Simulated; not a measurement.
# Mg6Te4, PBEsol: a self-consistent calculation at fixed positions

Program: an electronic-structure code (development build), plane waves with its own PAW datasets. The cell is a known structure type with other elements put in, at an estimated volume. It was generated, and needn't be a real material.

## Input

Lengths are in Å, energies in eV and positions fractional. Keys for the starting density, mixing and convergence are left out.

```yaml
crystal:
  lattice:
    - [6.67056, 0.0, 0.0]
    - [0.0, 6.67056, 0.0]
    - [0.0, 0.0, 6.67056]
  atoms:
    - { symbol: Mg, position: [0.0, 0.5, 0.5] }
    - { symbol: Mg, position: [0.0, 0.5, 0.0] }
    - { symbol: Mg, position: [0.5, 0.0, 0.5] }
    - { symbol: Mg, position: [0.0, 0.0, 0.5] }
    - { symbol: Mg, position: [0.5, 0.0, 0.0] }
    - { symbol: Mg, position: [0.5, 0.5, 0.0] }
    - { symbol: Te, position: [0.25, 0.25, 0.25] }
    - { symbol: Te, position: [0.25, 0.75, 0.75] }
    - { symbol: Te, position: [0.75, 0.75, 0.25] }
    - { symbol: Te, position: [0.75, 0.25, 0.75] }
kpoints:
  mp_grid: { grid: [3, 3, 3], shift: [0.0, 0.0, 0.0] }
magnetization:
  spin_polarized: false
scf:
  occupations: { method: gaussian, width: 0.0239 }
  lower_state_search: "off"
hamiltonian:
  pseudopotentials: { kind: paw }
  xc: pbesol
basis:
  ecutwfc: 420
```

## Result

- Free energy: -39081.1264 eV per cell, -3908.1126 eV per atom (its zero depends on the PAW datasets)
- Energy extrapolated to zero smearing: -39081.1264 eV per cell
- Valence electrons: 124
- k-points at the start of the run: 4
- Spin: not polarised

Electrons near each atom are the smooth valence density's integral over a sphere (radii in Å: Mg 1.40, Te 1.40). The spheres may overlap, only waves up to 11 Å⁻¹ are summed, and the values aren't ionic charges.

| Atom | Electrons |
|---|---|
| Mg 1 | 8.90 |
| Mg 2 | 8.90 |
| Mg 3 | 8.90 |
| Mg 4 | 8.90 |
| Mg 5 | 8.90 |
| Mg 6 | 8.90 |
| Te 7 | 14.21 |
| Te 8 | 14.21 |
| Te 9 | 14.21 |
| Te 10 | 14.21 |

Long-wave Fourier components of the smooth valence density, as its integral over the cell times exp(-iG·r), in electrons:

| h k l | d, Å | Re | Im |
|---|---|---|---|
| 0 1 1 | 4.717 | -16.6 | 0.00 |
| 0 1 -1 | 4.717 | -16.6 | 0.00 |
| 1 0 1 | 4.717 | -16.6 | 0.00 |
| 1 0 -1 | 4.717 | -16.6 | 0.00 |
| 1 1 0 | 4.717 | -16.6 | 0.00 |
| 1 -1 0 | 4.717 | -16.6 | 0.00 |
| 1 1 1 | 3.851 | 0.00 | 45.3 |
| 1 1 -1 | 3.851 | 0.00 | -45.3 |
| 1 -1 1 | 3.851 | 0.00 | -45.3 |
| 1 -1 -1 | 3.851 | 0.00 | 45.3 |
| 0 0 2 | 3.335 | 3.24 | 0.00 |
| 0 2 0 | 3.335 | 3.24 | 0.00 |
| 2 0 0 | 3.335 | 3.24 | 0.00 |
| 1 1 2 | 2.723 | -13.4 | 0.00 |

This state isn't known to be the ground state.
